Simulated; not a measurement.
# Si4Ta4Ir4, PBE: a self-consistent calculation at fixed positions

Program: an electronic-structure code (development build), plane waves with its own PAW datasets. The cell is strained, with displaced atoms. It was generated, and needn't be a real material.

## Input

Lengths are in Å, energies in eV and positions fractional. Keys for the starting density, mixing and convergence are left out.

```yaml
crystal:
  lattice:
    - [6.527119, 0.076985, 0.076048]
    - [0.045687, 3.870151, 0.093065]
    - [0.086615, 0.178609, 7.132522]
  atoms:
    - { symbol: Si, position: [0.726064, 0.261628, 0.366958] }
    - { symbol: Si, position: [0.776162, 0.749459, 0.876556] }
    - { symbol: Si, position: [0.250628, 0.26301, 0.130929] }
    - { symbol: Si, position: [0.280175, 0.749202, 0.624924] }
    - { symbol: Ta, position: [0.989551, 0.229942, 0.675155] }
    - { symbol: Ta, position: [0.528657, 0.736501, 0.166188] }
    - { symbol: Ta, position: [0.486043, 0.229164, 0.823562] }
    - { symbol: Ta, position: [0.031045, 0.752146, 0.333549] }
    - { symbol: Ir, position: [0.358929, 0.271271, 0.440772] }
    - { symbol: Ir, position: [0.152332, 0.763605, 0.936513] }
    - { symbol: Ir, position: [0.854803, 0.258521, 0.074983] }
    - { symbol: Ir, position: [0.641374, 0.756734, 0.551714] }
kpoints:
  mp_grid: { grid: [3, 5, 3], shift: [0.5, 0.0, 0.0] }
magnetization:
  spin_polarized: false
scf:
  occupations: { method: fermi_dirac }
  lower_state_search: "off"
hamiltonian:
  pseudopotentials: { kind: paw }
  xc: pbe
basis:
  ecutwfc: 420
```

## Result

- Free energy: -90022.2790 eV per cell, -7501.8566 eV per atom (its zero depends on the PAW datasets)
- Energy extrapolated to zero smearing: -90022.2242 eV per cell
- Valence electrons: 136
- k-points at the start of the run: 23
- Spin: not polarised

Electrons near each atom are the smooth valence density's integral over a sphere (radii in Å: Si 1.40, Ta 1.40, Ir 1.40). The spheres may overlap, only waves up to 11 Å⁻¹ are summed, and the values aren't ionic charges.

| Atom | Electrons |
|---|---|
| Si 1 | 4.42 |
| Si 2 | 4.11 |
| Si 3 | 4.14 |
| Si 4 | 4.36 |
| Ta 5 | 11.14 |
| Ta 6 | 11.26 |
| Ta 7 | 11.18 |
| Ta 8 | 11.14 |
| Ir 9 | 16.47 |
| Ir 10 | 16.32 |
| Ir 11 | 16.38 |
| Ir 12 | 16.37 |

Long-wave Fourier components of the smooth valence density, as the integral over the cell of the density times exp(-iG·r), in electrons:

| h k l | d, Å | Re | Im |
|---|---|---|---|
| 0 0 1 | 7.125 | -1.03 | -1.27 |
| 1 0 0 | 6.524 | -1.71 | -0.80 |
| 1 0 1 | 4.868 | 15.5 | 0.34 |
| 1 0 -1 | 4.758 | 11.2 | 0.56 |
| 0 1 0 | 3.866 | 0.54 | 0.20 |
| 0 0 2 | 3.562 | 15.3 | -0.34 |
| 0 1 1 | 3.469 | 5.91 | 3.92 |
| 1 1 0 | 3.360 | 2.14 | -0.16 |
| 0 1 -1 | 3.331 | -3.91 | -3.57 |
| 1 -1 0 | 3.293 | 0.89 | 0.42 |
| 2 0 0 | 3.262 | 11.6 | -2.25 |
| 1 0 2 | 3.157 | 19.3 | -0.83 |
| 1 1 1 | 3.104 | 23.6 | -3.85 |
| 1 0 -2 | 3.097 | -23.1 | -0.09 |

This state isn't known to be the ground state.
